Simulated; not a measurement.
# Nd2Mn4Si4, a composed functional: a self-consistent calculation at fixed positions

Program: an electronic-structure code (development build), plane waves with its own PAW datasets. The cell is strained, with displaced atoms. It was generated, and needn't be a real material.

## Input

Lengths are in Å, energies in eV and positions fractional. Keys for the starting density, mixing and convergence are left out.

```yaml
crystal:
  lattice:
    - [-2.004299, 1.921243, 5.372511]
    - [3.952502, 0.037195, -0.035462]
    - [0.074391, 7.877953, -0.045079]
  atoms:
    - { symbol: Nd, position: [0.963926, 0.928805, 0.010371] }
    - { symbol: Nd, position: [0.00949, 0.063342, 0.487678] }
    - { symbol: Mn, position: [0.563721, 0.252814, 0.610702] }
    - { symbol: Mn, position: [0.485708, 0.266565, 0.148059] }
    - { symbol: Mn, position: [0.506294, 0.799938, 0.880518] }
    - { symbol: Mn, position: [0.482967, 0.713721, 0.418335] }
    - { symbol: Si, position: [0.763879, 0.370551, 0.314166] }
    - { symbol: Si, position: [0.773033, 0.445133, 0.83657] }
    - { symbol: Si, position: [0.234118, 0.618142, 0.184987] }
    - { symbol: Si, position: [0.206344, 0.604091, 0.717806] }
kpoints:
  mp_grid: { grid: [4, 5, 3], shift: [0.0, 0.5, 0.5] }
magnetization:
  spin_polarized: false
scf:
  occupations: { method: fermi_dirac, width: 0.0626 }
  lower_state_search: standard
hamiltonian:
  pseudopotentials: { kind: paw }
  xc: { exchange: r2scan, correlation: pbe }
basis:
  ecutwfc: 500
```

## Result

- Free energy: -32852.8981 eV per cell, -3285.2898 eV per atom (its zero depends on the PAW datasets)
- Energy extrapolated to zero smearing: -32852.6924 eV per cell
- Valence electrons: 104
- k-points at the start of the run: 31
- Spin: not polarised

Electrons near each atom are the smooth valence density's integral over a sphere (radii in Å: Nd 1.40, Mn 1.40, Si 1.40). The spheres may overlap, only waves up to 11 Å⁻¹ are summed, and the values aren't ionic charges.

| Atom | Electrons |
|---|---|
| Nd 1 | 11.68 |
| Nd 2 | 11.59 |
| Mn 3 | 14.67 |
| Mn 4 | 14.71 |
| Mn 5 | 14.64 |
| Mn 6 | 14.62 |
| Si 7 | 3.86 |
| Si 8 | 3.85 |
| Si 9 | 3.69 |
| Si 10 | 3.62 |

Long-wave Fourier components of the smooth valence density, as its integral over the cell times exp(-iG·r), in electrons:

| h k l | d, Å | Re | Im |
|---|---|---|---|
| 0 0 1 | 7.421 | -3.27 | -1.32 |
| 1 0 0 | 5.365 | -29.1 | 4.97 |
| 1 0 1 | 5.267 | -1.86 | -0.93 |
| 1 0 -1 | 3.786 | 7.26 | 0.05 |
| 1 -1 0 | 3.729 | 6.99 | 1.03 |
| 0 0 2 | 3.710 | 17.1 | 0.08 |
| 0 1 0 | 3.687 | 8.87 | -0.05 |
| 1 0 2 | 3.684 | 9.43 | 3.06 |
| 0 1 1 | 3.499 | -0.83 | 10.2 |
| 1 -1 1 | 3.466 | -2.37 | -12.8 |
| 1 -1 -1 | 3.213 | 4.86 | 3.20 |
| 0 1 -1 | 3.135 | 7.48 | 3.27 |
| 2 0 1 | 2.846 | 6.48 | 5.58 |
| 0 1 2 | 2.816 | -23.1 | 8.74 |

This state isn't known to be the ground state.
